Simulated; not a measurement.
# CdNGeBr2, r2SCAN: a self-consistent calculation at fixed positions

Program: an electronic-structure code (development build), plane waves with its own PAW datasets. The cell is a crystal's, with a point defect. It was generated, and needn't be a real material.

## Input

Lengths are in Å, energies in eV and positions fractional. Keys for the starting density, mixing and convergence are left out.

```yaml
crystal:
  lattice:
    - [4.220775, 4.292882, -0.046506]
    - [4.36872, -4.440827, 0.027085]
    - [0.009381, 0.035548, -4.144257]
  atoms:
    - { symbol: Cd, position: [0.99516, 0.998803, 0.019195] }
    - { symbol: "N", position: [0.258209, 0.73432, 0.97649] }
    - { symbol: Ge, position: [0.745349, 0.255143, 0.998625] }
    - { symbol: Br, position: [0.245113, 0.226363, 0.488585] }
    - { symbol: Br, position: [0.771325, 0.769994, 0.533719] }
kpoints:
  mp_grid: { grid: [3, 3, 4], shift: [0.0, 0.0, 0.0] }
magnetization:
  spin_polarized: false
scf:
  occupations: { method: cold, width: 0.0416 }
  lower_state_search: "off"
hamiltonian:
  pseudopotentials: { kind: paw }
  xc: r2scan
basis:
  ecutwfc: 500
```

## Result

- Free energy: -18533.5796 eV per cell, -3706.7159 eV per atom (its zero depends on the PAW datasets)
- Energy extrapolated to zero smearing: -18533.5793 eV per cell
- Valence electrons: 53
- k-points at the start of the run: 19
- Spin: not polarised

Electrons near each atom are the smooth valence density's integral over a sphere (radii in Å: Cd 1.40, N 1.02, Ge 1.40, Br 1.40). The spheres may overlap, only waves up to 11 Å⁻¹ are summed, and the values aren't ionic charges.

| Atom | Electrons |
|---|---|
| Cd 1 | 18.89 |
| N 2 | 4.17 |
| Ge 3 | 12.53 |
| Br 4 | 5.96 |
| Br 5 | 5.96 |

Long-wave Fourier components of the smooth valence density, as its integral over the cell times exp(-iG·r), in electrons:

| h k l | d, Å | Re | Im |
|---|---|---|---|
| 0 1 0 | 6.229 | 18.5 | -7.58 |
| 1 0 0 | 6.019 | 18.0 | 8.12 |
| 1 -1 0 | 4.364 | 10.2 | -0.11 |
| 1 1 0 | 4.293 | 22.5 | 1.14 |
| 0 0 1 | 4.144 | 22.1 | -0.59 |
| 0 1 -1 | 3.464 | 14.3 | -4.77 |
| 1 0 1 | 3.438 | 12.9 | 5.51 |
| 0 1 1 | 3.436 | 11.3 | -8.32 |
| 1 0 -1 | 3.389 | 13.8 | 8.90 |
| 0 2 0 | 3.114 | -4.88 | -0.06 |
| 1 -1 1 | 3.031 | -4.95 | -1.10 |
| 2 0 0 | 3.010 | -4.81 | 1.29 |
| 1 1 1 | 2.989 | 31.5 | -1.00 |
| 1 -1 -1 | 2.980 | -4.76 | 2.43 |

This state isn't known to be the ground state.
